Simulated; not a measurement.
# Ca3V2O8, a composed functional: a self-consistent calculation at fixed positions

Program: an electronic-structure code (development build), plane waves with its own PAW datasets. The cell is a slab in vacuum. It was generated, and needn't be a real material.

## Input

Lengths are in Å, energies in eV and positions fractional. Keys for the starting density, mixing and convergence are left out.

```yaml
crystal:
  lattice:
    - [7.273893, 0.0, 0.0]
    - [2.186071, 5.116296, 0.0]
    - [0.0, 0.0, 14.555099]
  atoms:
    - { symbol: Ca, position: [0.908372, 0.790785, 0.16728] }
    - { symbol: Ca, position: [0.467017, 0.510687, 0.232529] }
    - { symbol: Ca, position: [0.340928, 0.079797, 0.102326] }
    - { symbol: V, position: [0.046762, 0.219472, 0.301957] }
    - { symbol: V, position: [0.765584, 0.369264, 0.0299] }
    - { symbol: O, position: [0.243815, 0.632136, 0.087251] }
    - { symbol: O, position: [0.570291, 0.962435, 0.246564] }
    - { symbol: O, position: [0.801808, 0.341957, 0.268821] }
    - { symbol: O, position: [0.004328, 0.243667, 0.063536] }
    - { symbol: O, position: [0.651108, 0.692508, 0.074909] }
    - { symbol: O, position: [0.159935, 0.439877, 0.258278] }
    - { symbol: O, position: [0.156333, 0.8996, 0.256673] }
    - { symbol: O, position: [0.651257, 0.152683, 0.075838] }
kpoints:
  mp_grid: { grid: [3, 4, 1], shift: [0.0, 0.5, 0.0] }
magnetization:
  spin_polarized: false
scf:
  occupations: { method: fermi_dirac, width: 0.0115 }
  lower_state_search: "off"
hamiltonian:
  pseudopotentials: { kind: paw }
  xc: { exchange: r2scan, correlation: pbe }
basis:
  ecutwfc: 500
```

## Result

- Free energy: -15852.3815 eV per cell, -1219.4140 eV per atom (its zero depends on the PAW datasets)
- Energy extrapolated to zero smearing: -15852.3794 eV per cell
- Valence electrons: 104
- k-points at the start of the run: 6
- Spin: not polarised

Electrons near each atom are the smooth valence density's integral over a sphere (radii in Å: Ca 1.40, V 1.40, O 0.95). The spheres may overlap, only waves up to 11 Å⁻¹ are summed, and the values aren't ionic charges.

| Atom | Electrons |
|---|---|
| Ca 1 | 8.33 |
| Ca 2 | 8.33 |
| Ca 3 | 8.32 |
| V 4 | 13.39 |
| V 5 | 13.48 |
| O 6 | 5.47 |
| O 7 | 5.46 |
| O 8 | 5.70 |
| O 9 | 5.73 |
| O 10 | 5.65 |
| O 11 | 5.63 |
| O 12 | 5.67 |
| O 13 | 5.62 |

Long-wave Fourier components of the smooth valence density, as its integral over the cell times exp(-iG·r), in electrons:

| h k l | d, Å | Re | Im |
|---|---|---|---|
| 0 0 1 | 14.555 | 42.1 | -72.9 |
| 0 0 2 | 7.277 | -18.6 | -31.9 |
| 1 0 0 | 6.689 | 8.28 | 5.41 |
| 1 0 1 | 6.078 | -7.65 | 3.61 |
| 1 0 -1 | 6.078 | -0.97 | 18.9 |
| 1 1 0 | 5.158 | 5.74 | -16.2 |
| 0 1 0 | 5.116 | -4.66 | -16.4 |
| 1 0 2 | 4.925 | -1.87 | 21.9 |
| 1 0 -2 | 4.925 | -11.3 | 5.99 |
| 1 1 1 | 4.862 | -4.26 | -5.94 |
| 1 1 -1 | 4.862 | 11.1 | -2.43 |
| 0 0 3 | 4.852 | 11.3 | 0.45 |
| 0 1 1 | 4.827 | -11.8 | -2.98 |
| 0 1 -1 | 4.827 | 4.50 | -4.52 |

This state isn't known to be the ground state.
